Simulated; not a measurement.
# SbNaF6, LDA with spin-orbit coupling: a self-consistent calculation at fixed positions

Program: an electronic-structure code (development build), plane waves with its own PAW datasets. The cell is strained, with displaced atoms. It was generated, and needn't be a real material.

## Input

Lengths are in Å, energies in eV and positions fractional. Keys for the starting density, mixing and convergence are left out.

```yaml
crystal:
  lattice:
    - [-0.029258, 4.10355, 4.082658]
    - [3.97971, 0.052187, 4.001213]
    - [4.053779, 4.096174, -0.021882]
  atoms:
    - { symbol: Sb, position: [0.055045, 0.980155, 0.977735] }
    - { symbol: Na, position: [0.530955, 0.460208, 0.538124] }
    - { symbol: F, position: [0.816317, 0.230199, 0.231238] }
    - { symbol: F, position: [0.282581, 0.746545, 0.171382] }
    - { symbol: F, position: [0.264629, 0.7343, 0.782013] }
    - { symbol: F, position: [0.768964, 0.244184, 0.727154] }
    - { symbol: F, position: [0.25196, 0.215022, 0.755779] }
    - { symbol: F, position: [0.790362, 0.770287, 0.244549] }
kpoints:
  mp_grid: { grid: [4, 4, 4], shift: [0.0, 0.0, 0.5] }
magnetization:
  noncollinear: true
  spin_orbit: true
scf:
  occupations: { method: fermi_dirac }
hamiltonian:
  pseudopotentials: { kind: paw_fr }
  xc: lda
basis:
  ecutwfc: 420
```

## Result

- Free energy: -12567.8271 eV per cell, -1570.9784 eV per atom (its zero depends on the PAW datasets)
- Energy extrapolated to zero smearing: -12567.8271 eV per cell
- Valence electrons: 66
- k-points at the start of the run: 32
- Spin: spinor wavefunctions, with every site's spin moment under 0.01 μB

Electrons near each atom are the smooth valence density's integral over a sphere (radii in Å: Sb 1.40, Na 1.40, F 0.96). The spheres may overlap, only waves up to 11 Å⁻¹ are summed, and the values aren't ionic charges.

| Atom | Electrons |
|---|---|
| Sb 1 | 14.94 |
| Na 2 | 9.21 |
| F 3 | 6.66 |
| F 4 | 6.85 |
| F 5 | 6.81 |
| F 6 | 6.68 |
| F 7 | 6.82 |
| F 8 | 6.69 |

Long-wave Fourier components of the smooth valence density, as its integral over the cell times exp(-iG·r), in electrons:

| h k l | d, Å | Re | Im |
|---|---|---|---|
| 1 0 0 | 4.725 | 6.10 | -2.78 |
| 0 0 1 | 4.714 | 8.30 | 3.95 |
| 1 1 1 | 4.679 | 8.61 | 0.53 |
| 0 1 0 | 4.599 | 6.12 | -0.45 |
| 1 0 1 | 4.073 | 28.7 | -12.4 |
| 1 1 0 | 4.051 | 30.1 | -4.21 |
| 0 1 1 | 4.030 | 28.8 | 6.62 |
| 1 0 -1 | 2.895 | 2.86 | -4.93 |
| 2 1 1 | 2.894 | 2.94 | -8.52 |
| 1 1 2 | 2.881 | 5.50 | -5.73 |
| 0 1 -1 | 2.851 | 4.07 | 7.08 |
| 1 -1 0 | 2.849 | 3.47 | -2.73 |
| 1 2 1 | 2.821 | 4.90 | 4.19 |
| 2 1 0 | 2.468 | -1.76 | -3.23 |

This state isn't known to be the ground state.
